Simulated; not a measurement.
# Pd4Sm4Pb2, PBEsol: a self-consistent calculation at fixed positions

Program: an electronic-structure code (development build), plane waves with its own PAW datasets. The cell is strained, with displaced atoms. It was generated, and needn't be a real material.

## Input

Lengths are in Å, energies in eV and positions fractional. Keys for the starting density, mixing and convergence are left out.

```yaml
crystal:
  lattice:
    - [7.886501, -0.182211, -0.077771]
    - [-0.182211, 8.028707, 0.1638]
    - [-0.037432, 0.078837, 3.744874]
  atoms:
    - { symbol: Pd, position: [0.358213, 0.890229, 0.022331] }
    - { symbol: Pd, position: [0.121276, 0.358349, 0.011042] }
    - { symbol: Pd, position: [0.63511, 0.141402, 0.993621] }
    - { symbol: Pd, position: [0.841436, 0.618615, 0.998944] }
    - { symbol: Sm, position: [0.174323, 0.678586, 0.51254] }
    - { symbol: Sm, position: [0.335333, 0.18556, 0.449494] }
    - { symbol: Sm, position: [0.82542, 0.309126, 0.471777] }
    - { symbol: Sm, position: [0.661559, 0.840932, 0.490716] }
    - { symbol: Pb, position: [0.977202, 0.97577, 0.019512] }
    - { symbol: Pb, position: [0.544592, 0.54457, 0.940969] }
kpoints:
  mp_grid: { grid: [3, 3, 5], shift: [0.5, 0.5, 0.0] }
magnetization:
  spin_polarized: false
scf:
  occupations: { method: fermi_dirac, width: 0.0285 }
  lower_state_search: "off"
hamiltonian:
  pseudopotentials: { kind: paw }
  xc: pbesol
basis:
  ecutwfc: 420
```

## Result

- Free energy: -83702.2713 eV per cell, -8370.2271 eV per atom (its zero depends on the PAW datasets)
- Energy extrapolated to zero smearing: -83702.0024 eV per cell
- Valence electrons: 164
- k-points at the start of the run: 23
- Spin: not polarised

Electrons near each atom are the smooth valence density's integral over a sphere (radii in Å: Pd 1.40, Sm 1.40, Pb 1.40). The spheres may overlap, only waves up to 11 Å⁻¹ are summed, and the values aren't ionic charges.

| Atom | Electrons |
|---|---|
| Pd 1 | 17.32 |
| Pd 2 | 17.26 |
| Pd 3 | 17.39 |
| Pd 4 | 17.45 |
| Sm 5 | 13.69 |
| Sm 6 | 13.72 |
| Sm 7 | 13.80 |
| Sm 8 | 13.79 |
| Pb 9 | 12.09 |
| Pb 10 | 12.24 |

Long-wave Fourier components of the smooth valence density, as its integral over the cell times exp(-iG·r), in electrons:

| h k l | d, Å | Re | Im |
|---|---|---|---|
| 0 1 0 | 8.017 | 2.97 | -0.18 |
| 1 0 0 | 7.879 | -1.80 | 7.21 |
| 1 -1 0 | 5.751 | -17.2 | -1.46 |
| 1 1 0 | 5.497 | -16.9 | -6.35 |
| 0 2 0 | 4.009 | -11.7 | -1.52 |
| 2 0 0 | 3.940 | -15.1 | -3.97 |
| 0 0 1 | 3.742 | 30.6 | -4.90 |
| 1 -2 0 | 3.640 | -14.0 | -4.73 |
| 2 -1 0 | 3.601 | 6.95 | 7.72 |
| 1 2 0 | 3.509 | 12.8 | 11.4 |
| 2 1 0 | 3.474 | -3.19 | 6.71 |
| 0 1 1 | 3.445 | -4.68 | -4.98 |
| 1 0 -1 | 3.405 | 4.63 | 7.19 |
| 1 0 1 | 3.356 | -1.54 | 2.39 |

This state isn't known to be the ground state.
